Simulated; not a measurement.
# As2Li2F6, a composed functional: a self-consistent calculation at fixed positions

Program: an electronic-structure code (development build), plane waves with its own PAW datasets. The cell is a known structure type with other elements put in, at an estimated volume. It was generated, and needn't be a real material.

## Input

Lengths are in Å, energies in eV and positions fractional. Keys for the starting density, mixing and convergence are left out.

```yaml
crystal:
  lattice:
    - [2.532536, 4.38648, 0.0]
    - [-2.532536, 4.38648, 0.0]
    - [0.0, -2.92432, 4.989928]
  atoms:
    - { symbol: As, position: [0.3386, 0.3386, 0.0158] }
    - { symbol: As, position: [0.6614, 0.6614, 0.9842] }
    - { symbol: Li, position: [0.139, 0.139, 0.417] }
    - { symbol: Li, position: [0.861, 0.861, 0.583] }
    - { symbol: F, position: [0.2987, 0.5477, 0.7821] }
    - { symbol: F, position: [0.9357, 0.2987, 0.7821] }
    - { symbol: F, position: [0.5477, 0.9357, 0.7821] }
    - { symbol: F, position: [0.7013, 0.4523, 0.2179] }
    - { symbol: F, position: [0.0643, 0.7013, 0.2179] }
    - { symbol: F, position: [0.4523, 0.0643, 0.2179] }
kpoints:
  mp_grid: { grid: [4, 4, 4], shift: [0.0, 0.0, 0.5] }
magnetization:
  spin_polarized: false
scf:
  occupations: { method: methfessel_paxton, width: 0.0284 }
  lower_state_search: "off"
hamiltonian:
  pseudopotentials: { kind: paw }
  xc: { exchange: r2scan, correlation: pbe }
basis:
  ecutwfc: 500
```

## Result

- Free energy: -14988.9127 eV per cell, -1498.8913 eV per atom (its zero depends on the PAW datasets)
- Energy extrapolated to zero smearing: -14988.9129 eV per cell
- Valence electrons: 78
- k-points at the start of the run: 12
- Spin: not polarised

Electrons near each atom are the smooth valence density's integral over a sphere (radii in Å: As 1.40, Li 1.40, F 0.96). The spheres may overlap, only waves up to 11 Å⁻¹ are summed, and the values aren't ionic charges.

| Atom | Electrons |
|---|---|
| As 1 | 15.13 |
| As 2 | 15.13 |
| Li 3 | 2.67 |
| Li 4 | 2.67 |
| F 5 | 6.85 |
| F 6 | 6.85 |
| F 7 | 6.85 |
| F 8 | 6.85 |
| F 9 | 6.85 |
| F 10 | 6.85 |

Long-wave Fourier components of the smooth valence density, as its integral over the cell times exp(-iG·r), in electrons:

| h k l | d, Å | Re | Im |
|---|---|---|---|
| 0 0 1 | 4.990 | 28.5 | 0.00 |
| 0 1 0 | 4.210 | -14.0 | 0.00 |
| 1 0 0 | 4.210 | -14.0 | 0.00 |
| 1 1 -1 | 4.210 | -14.0 | 0.00 |
| 0 1 -1 | 3.784 | -14.6 | 0.00 |
| 1 0 -1 | 3.784 | -14.6 | 0.00 |
| 1 1 0 | 3.784 | -14.6 | 0.00 |
| 1 1 -2 | 2.847 | -12.9 | 0.00 |
| 0 1 1 | 2.847 | -12.9 | 0.00 |
| 1 0 1 | 2.847 | -12.9 | 0.00 |
| 1 2 -1 | 2.533 | 7.31 | 0.00 |
| 1 -1 0 | 2.533 | 7.31 | 0.00 |
| 2 1 -1 | 2.533 | 7.31 | 0.00 |
| 0 0 2 | 2.495 | -8.31 | 0.00 |

This state isn't known to be the ground state.
